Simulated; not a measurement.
# In2Te4Li2, a composed functional: a self-consistent calculation at fixed positions

Program: an electronic-structure code (development build), plane waves with its own PAW datasets. The cell is a known structure type with other elements put in, at an estimated volume, with no exact symmetry. It was generated, and needn't be a real material.

## Input

Lengths are in Å, energies in eV and positions fractional. Keys for the starting density, mixing and convergence are left out.

```yaml
crystal:
  lattice:
    - [-4.03002633, 3.9931732, 3.47542828]
    - [4.02189093, -4.01931224, 3.4961852]
    - [4.05288131, 4.04216723, -3.50556479]
  atoms:
    - { symbol: In, position: [0.764142, 0.274511, 0.498426] }
    - { symbol: In, position: [0.237289, 0.750206, 0.508495] }
    - { symbol: Te, position: [0.673318, 0.175508, 0.826891] }
    - { symbol: Te, position: [0.166549, 0.317034, 0.496149] }
    - { symbol: Te, position: [0.325567, 0.82817, 0.155747] }
    - { symbol: Te, position: [0.83715, 0.686153, 0.526842] }
    - { symbol: Li, position: [0.256959, 0.253292, 0.002304] }
    - { symbol: Li, position: [0.727274, 0.734639, 0.997882] }
kpoints:
  mp_grid: { grid: [4, 4, 3], shift: [0.0, 0.0, 0.5] }
magnetization:
  spin_polarized: false
scf:
  occupations: { method: fermi_dirac }
  lower_state_search: "off"
hamiltonian:
  pseudopotentials: { kind: paw }
  xc: { exchange: rpbe, correlation: vwn5 }
basis:
  ecutwfc: 420
```

## Result

- Free energy: -39937.9146 eV per cell, -4992.2393 eV per atom (its zero depends on the PAW datasets)
- Energy extrapolated to zero smearing: -39937.9145 eV per cell
- Valence electrons: 96
- k-points at the start of the run: 26
- Spin: not polarised

Electrons near each atom are the smooth valence density's integral over a sphere (radii in Å: In 1.40, Te 1.40, Li 1.40). The spheres may overlap, only waves up to 11 Å⁻¹ are summed, and the values aren't ionic charges.

| Atom | Electrons |
|---|---|
| In 1 | 11.82 |
| In 2 | 11.74 |
| Te 3 | 14.34 |
| Te 4 | 14.33 |
| Te 5 | 14.28 |
| Te 6 | 14.40 |
| Li 7 | 2.21 |
| Li 8 | 2.21 |

Long-wave Fourier components of the smooth valence density, as the integral over the cell of the density times exp(-iG·r), in electrons:

| h k l | d, Å | Re | Im |
|---|---|---|---|
| 0 0 1 | 5.712 | -30.0 | 3.17 |
| 1 -1 0 | 5.679 | -28.2 | -1.94 |
| 0 1 -1 | 5.285 | 1.00 | 1.61 |
| 1 0 -1 | 5.283 | -0.10 | -1.45 |
| 0 1 0 | 5.271 | -0.23 | 0.07 |
| 1 0 0 | 5.246 | 2.66 | -0.24 |
| 1 -1 -1 | 4.037 | -4.81 | 1.18 |
| 1 -1 1 | 4.018 | -1.09 | 1.02 |
| 1 1 -1 | 3.486 | 22.5 | 0.40 |
| 1 0 -2 | 3.217 | 28.8 | -1.12 |
| 0 1 -2 | 3.212 | -33.5 | 0.97 |
| 0 1 1 | 3.203 | 26.6 | 0.25 |
| 1 -2 0 | 3.200 | -27.8 | -0.26 |
| 1 -2 1 | 3.198 | 28.6 | -0.64 |

This state isn't known to be the ground state.
